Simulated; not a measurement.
# Tl2Au6Rb4, r2SCAN: a self-consistent calculation at fixed positions

Program: an electronic-structure code (development build), plane waves with its own PAW datasets. The cell is strained, with displaced atoms. It was generated, and needn't be a real material.

## Input

Lengths are in Å, energies in eV and positions fractional. Keys for the starting density, mixing and convergence are left out.

```yaml
crystal:
  lattice:
    - [5.629268, 0.013191, -0.099303]
    - [0.015712, 6.758921, -0.091315]
    - [-0.158695, -0.122511, 9.024276]
  atoms:
    - { symbol: Tl, position: [0.21773, 0.493463, 0.587228] }
    - { symbol: Tl, position: [0.751089, 0.497994, 0.417535] }
    - { symbol: Au, position: [0.223219, 0.21177, 0.784965] }
    - { symbol: Au, position: [0.262916, 0.788036, 0.797882] }
    - { symbol: Au, position: [0.730532, 0.801531, 0.211065] }
    - { symbol: Au, position: [0.75912, 0.220975, 0.214152] }
    - { symbol: Au, position: [0.978951, 0.027673, 0.025521] }
    - { symbol: Au, position: [0.5077, 0.009655, 0.98557] }
    - { symbol: Rb, position: [0.265542, 0.020574, 0.373834] }
    - { symbol: Rb, position: [0.791467, 0.002331, 0.635764] }
    - { symbol: Rb, position: [0.253487, 0.483817, 0.118535] }
    - { symbol: Rb, position: [0.760288, 0.524265, 0.85316] }
kpoints:
  mp_grid: { grid: [3, 3, 2], shift: [0.5, 0.5, 0.5] }
magnetization:
  spin_polarized: false
scf:
  occupations: { method: fermi_dirac }
  lower_state_search: "off"
hamiltonian:
  pseudopotentials: { kind: paw }
  xc: r2scan
basis:
  ecutwfc: 500
```

## Result

- Free energy: -115013.1547 eV per cell, -9584.4296 eV per atom (its zero depends on the PAW datasets)
- Energy extrapolated to zero smearing: -115013.1457 eV per cell
- Valence electrons: 176
- k-points at the start of the run: 9
- Spin: not polarised

Electrons near each atom are the smooth valence density's integral over a sphere (radii in Å: Tl 1.40, Au 1.40, Rb 1.40). The spheres may overlap, only waves up to 11 Å⁻¹ are summed, and the values aren't ionic charges.

| Atom | Electrons |
|---|---|
| Tl 1 | 11.39 |
| Tl 2 | 11.38 |
| Au 3 | 17.92 |
| Au 4 | 17.93 |
| Au 5 | 17.89 |
| Au 6 | 18.04 |
| Au 7 | 17.98 |
| Au 8 | 17.95 |
| Rb 9 | 7.47 |
| Rb 10 | 7.49 |
| Rb 11 | 7.48 |
| Rb 12 | 7.48 |

Long-wave Fourier components of the smooth valence density, as its integral over the cell times exp(-iG·r), in electrons:

| h k l | d, Å | Re | Im |
|---|---|---|---|
| 0 0 1 | 9.018 | 32.4 | 0.11 |
| 0 1 0 | 6.757 | 28.2 | -5.90 |
| 1 0 0 | 5.627 | 3.85 | 3.07 |
| 0 1 -1 | 5.479 | 38.4 | 1.16 |
| 0 1 1 | 5.339 | 33.5 | -3.33 |
| 1 0 -1 | 4.851 | -54.9 | -0.30 |
| 1 0 1 | 4.700 | 49.2 | 2.79 |
| 0 0 2 | 4.509 | -16.9 | -1.16 |
| 1 1 0 | 4.332 | -2.95 | -5.06 |
| 1 -1 0 | 4.315 | -0.36 | 10.6 |
| 1 1 -1 | 3.974 | -3.86 | 4.31 |
| 1 -1 -1 | 3.908 | -4.93 | 8.54 |
| 1 -1 1 | 3.878 | 3.53 | 4.77 |
| 1 1 1 | 3.839 | 6.81 | -2.47 |

This state isn't known to be the ground state.
